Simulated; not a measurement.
# Cu2S5, a composed functional: a self-consistent calculation at fixed positions

Program: an electronic-structure code (development build), plane waves with its own PAW datasets. The cell is a known structure type with other elements put in, at an estimated volume. It was generated, and needn't be a real material.

## Input

Lengths are in Å, energies in eV and positions fractional. Keys for the starting density, mixing and convergence are left out.

```yaml
crystal:
  lattice:
    - [0.0, 3.7267441, 0.0]
    - [7.58436051, -1.86337255, 0.0]
    - [0.86384477, 0.0, -5.95783039]
  atoms:
    - { symbol: Cu, position: [0.138, 0.276, 0.604] }
    - { symbol: Cu, position: [0.862, 0.724, 0.396] }
    - { symbol: S, position: [0.0, 0.0, 0.5] }
    - { symbol: S, position: [0.607, 0.214, 0.854] }
    - { symbol: S, position: [0.393, 0.786, 0.146] }
    - { symbol: S, position: [0.307, 0.614, 0.676] }
    - { symbol: S, position: [0.693, 0.386, 0.324] }
kpoints:
  mp_grid: { grid: [5, 3, 3], shift: [0.0, 0.0, 0.0] }
magnetization:
  spin_polarized: false
scf:
  occupations: { method: tetrahedron }
  lower_state_search: "off"
hamiltonian:
  pseudopotentials: { kind: paw }
  xc: { exchange: { rpw86: 0.4, slater: 0.6 }, correlation: lda }
basis:
  ecutwfc: 420
```

## Result

- Free energy: -17685.5217 eV per cell, -2526.5031 eV per atom (its zero depends on the PAW datasets)
- Valence electrons: 68
- k-points at the start of the run: 23
- Spin: not polarised

Electrons near each atom are the smooth valence density's integral over a sphere (radii in Å: Cu 1.40, S 1.32). The spheres may overlap, only waves up to 11 Å⁻¹ are summed, and the values aren't ionic charges.

| Atom | Electrons |
|---|---|
| Cu 1 | 18.55 |
| Cu 2 | 18.55 |
| S 3 | 5.04 |
| S 4 | 4.95 |
| S 5 | 4.95 |
| S 6 | 4.93 |
| S 7 | 4.93 |

Long-wave Fourier components of the smooth valence density, as its integral over the cell times exp(-iG·r), in electrons:

| h k l | d, Å | Re | Im |
|---|---|---|---|
| 0 1 0 | 7.506 | -6.12 | 0.00 |
| 0 0 1 | 5.958 | -31.0 | 0.00 |
| 0 1 1 | 5.031 | 26.1 | 0.00 |
| 0 1 -1 | 4.371 | -17.1 | 0.00 |
| 0 2 0 | 3.753 | -31.5 | 0.00 |
| 1 0 0 | 3.617 | 16.0 | 0.00 |
| 1 -1 0 | 3.617 | 16.0 | 0.00 |
| 0 2 1 | 3.403 | 17.6 | 0.00 |
| 1 0 1 | 3.140 | -4.14 | 0.00 |
| 1 -1 -1 | 3.140 | -4.14 | 0.00 |
| 1 0 -1 | 3.045 | -34.4 | 0.00 |
| 1 -1 1 | 3.045 | -34.4 | 0.00 |
| 1 1 0 | 2.989 | -15.7 | 0.00 |
| 1 -2 0 | 2.989 | -15.7 | 0.00 |

This state isn't known to be the ground state.
